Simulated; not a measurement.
# VF6Cs2Rb, PBE: a self-consistent calculation at fixed positions

Program: an electronic-structure code (development build), plane waves with its own PAW datasets. The cell is a known structure type with other elements put in, then strained and with its atoms displaced. It was generated, and needn't be a real material.

## Input

Lengths are in Å, energies in eV and positions fractional. Keys for the starting density, mixing and convergence are left out.

```yaml
crystal:
  lattice:
    - [-0.006559, 4.801334, 4.799223]
    - [4.86214, -0.034963, 4.827628]
    - [4.750883, 4.718481, 0.076294]
  atoms:
    - { symbol: V, position: [0.004773, 0.984724, 0.004056] }
    - { symbol: F, position: [0.794295, 0.178135, 0.250766] }
    - { symbol: F, position: [0.220037, 0.799056, 0.184707] }
    - { symbol: F, position: [0.233838, 0.785223, 0.784662] }
    - { symbol: F, position: [0.797645, 0.225736, 0.803243] }
    - { symbol: F, position: [0.182734, 0.196154, 0.824592] }
    - { symbol: F, position: [0.796365, 0.780381, 0.153133] }
    - { symbol: Cs, position: [0.237052, 0.263143, 0.241816] }
    - { symbol: Cs, position: [0.77486, 0.717882, 0.775987] }
    - { symbol: Rb, position: [0.514166, 0.468419, 0.521503] }
kpoints:
  mp_grid: { grid: [3, 3, 4], shift: [0.5, 0.5, 0.5] }
magnetization:
  spin_polarized: false
scf:
  occupations: { method: fermi_dirac, width: 0.0353 }
  lower_state_search: "off"
hamiltonian:
  pseudopotentials: { kind: paw }
  xc: pbe
basis:
  ecutwfc: 420
```

## Result

- Free energy: -22382.1144 eV per cell, -2238.2114 eV per atom (its zero depends on the PAW datasets)
- Energy extrapolated to zero smearing: -22382.0504 eV per cell
- Valence electrons: 82
- k-points at the start of the run: 18
- Spin: not polarised

Electrons near each atom are the smooth valence density's integral over a sphere (radii in Å: V 1.40, F 0.96, Cs 1.40, Rb 1.40). The spheres may overlap, only waves up to 11 Å⁻¹ are summed, and the values aren't ionic charges.

| Atom | Electrons |
|---|---|
| V 1 | 12.77 |
| F 2 | 6.67 |
| F 3 | 6.71 |
| F 4 | 6.68 |
| F 5 | 6.70 |
| F 6 | 6.72 |
| F 7 | 6.69 |
| Cs 8 | 6.68 |
| Cs 9 | 6.69 |
| Rb 10 | 7.47 |

Long-wave Fourier components of the smooth valence density, as its integral over the cell times exp(-iG·r), in electrons:

| h k l | d, Å | Re | Im |
|---|---|---|---|
| 0 1 0 | 5.594 | 13.3 | 0.12 |
| 1 0 0 | 5.551 | 15.9 | 0.19 |
| 1 1 1 | 5.541 | 12.4 | 0.11 |
| 0 0 1 | 5.424 | 18.5 | 1.06 |
| 0 1 1 | 4.808 | 18.9 | 2.32 |
| 1 0 1 | 4.776 | 20.5 | -1.62 |
| 1 1 0 | 4.774 | 20.8 | -1.73 |
| 1 -1 0 | 3.431 | 12.1 | -1.47 |
| 1 2 1 | 3.426 | 12.2 | -3.18 |
| 2 1 1 | 3.394 | 12.9 | -4.46 |
| 0 1 -1 | 3.359 | 13.7 | 7.12 |
| 1 0 -1 | 3.351 | 13.9 | -0.99 |
| 1 1 2 | 3.347 | 11.5 | 4.28 |
| 0 2 1 | 2.931 | -1.75 | -0.70 |

This state isn't known to be the ground state.
